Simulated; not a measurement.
# Fe5Y, r2SCAN: a self-consistent calculation at fixed positions

Program: an electronic-structure code (development build), plane waves with its own PAW datasets. The cell is a known structure type with other elements put in, then strained and with its atoms displaced. It was generated, and needn't be a real material.

## Input

Lengths are in Å, energies in eV and positions fractional. Keys for the starting density, mixing and convergence are left out.

```yaml
crystal:
  lattice:
    - [4.888871, -0.001459, 0.04915]
    - [-2.445698, 4.183409, -0.03886]
    - [0.041052, -0.013777, 4.053841]
  atoms:
    - { symbol: Fe, position: [0.314608, 0.688723, 0.022975] }
    - { symbol: Fe, position: [0.608888, 0.292292, 0.038404] }
    - { symbol: "Y", position: [0.976873, 0.964496, 0.000631] }
    - { symbol: Fe, position: [0.499474, 0.990675, 0.511813] }
    - { symbol: Fe, position: [0.50152, 0.42543, 0.467537] }
    - { symbol: Fe, position: [0.991988, 0.518277, 0.455448] }
kpoints:
  mp_grid: { grid: [4, 4, 5], shift: [0.0, 0.0, 0.5] }
magnetization:
  spin_polarized: false
scf:
  occupations: { method: fermi_dirac }
  lower_state_search: "off"
hamiltonian:
  pseudopotentials: { kind: paw }
  xc: r2scan
basis:
  ecutwfc: 500
```

## Result

- Free energy: -26283.8444 eV per cell, -4380.6407 eV per atom (its zero depends on the PAW datasets)
- Energy extrapolated to zero smearing: -26283.6365 eV per cell
- Valence electrons: 91
- k-points at the start of the run: 42
- Spin: not polarised

Electrons near each atom are the smooth valence density's integral over a sphere (radii in Å: Fe 1.40, Y 1.40). The spheres may overlap, only waves up to 11 Å⁻¹ are summed, and the values aren't ionic charges.

| Atom | Electrons |
|---|---|
| Fe 1 | 16.07 |
| Fe 2 | 16.49 |
| Y 3 | 9.05 |
| Fe 4 | 16.33 |
| Fe 5 | 16.54 |
| Fe 6 | 16.19 |

Long-wave Fourier components of the smooth valence density, as its integral over the cell times exp(-iG·r), in electrons:

| h k l | d, Å | Re | Im |
|---|---|---|---|
| 1 -1 0 | 4.221 | -22.3 | -10.9 |
| 1 0 0 | 4.220 | -21.8 | -2.01 |
| 0 1 0 | 4.183 | -13.3 | -2.60 |
| 0 0 1 | 4.053 | -5.79 | -10.5 |
| 1 -1 1 | 2.955 | 2.02 | 6.29 |
| 1 0 1 | 2.944 | 4.04 | -2.19 |
| 0 1 -1 | 2.921 | 9.12 | -3.28 |
| 1 0 -1 | 2.903 | 3.14 | -4.29 |
| 0 1 1 | 2.901 | 5.43 | 11.3 |
| 1 -1 -1 | 2.894 | 7.74 | 1.34 |
| 2 -1 0 | 2.444 | 13.5 | 10.6 |
| 1 -2 0 | 2.423 | 16.6 | 13.1 |
| 1 1 0 | 2.421 | 10.7 | 11.4 |
| 2 -1 1 | 2.112 | 27.7 | 6.92 |

This state isn't known to be the ground state.
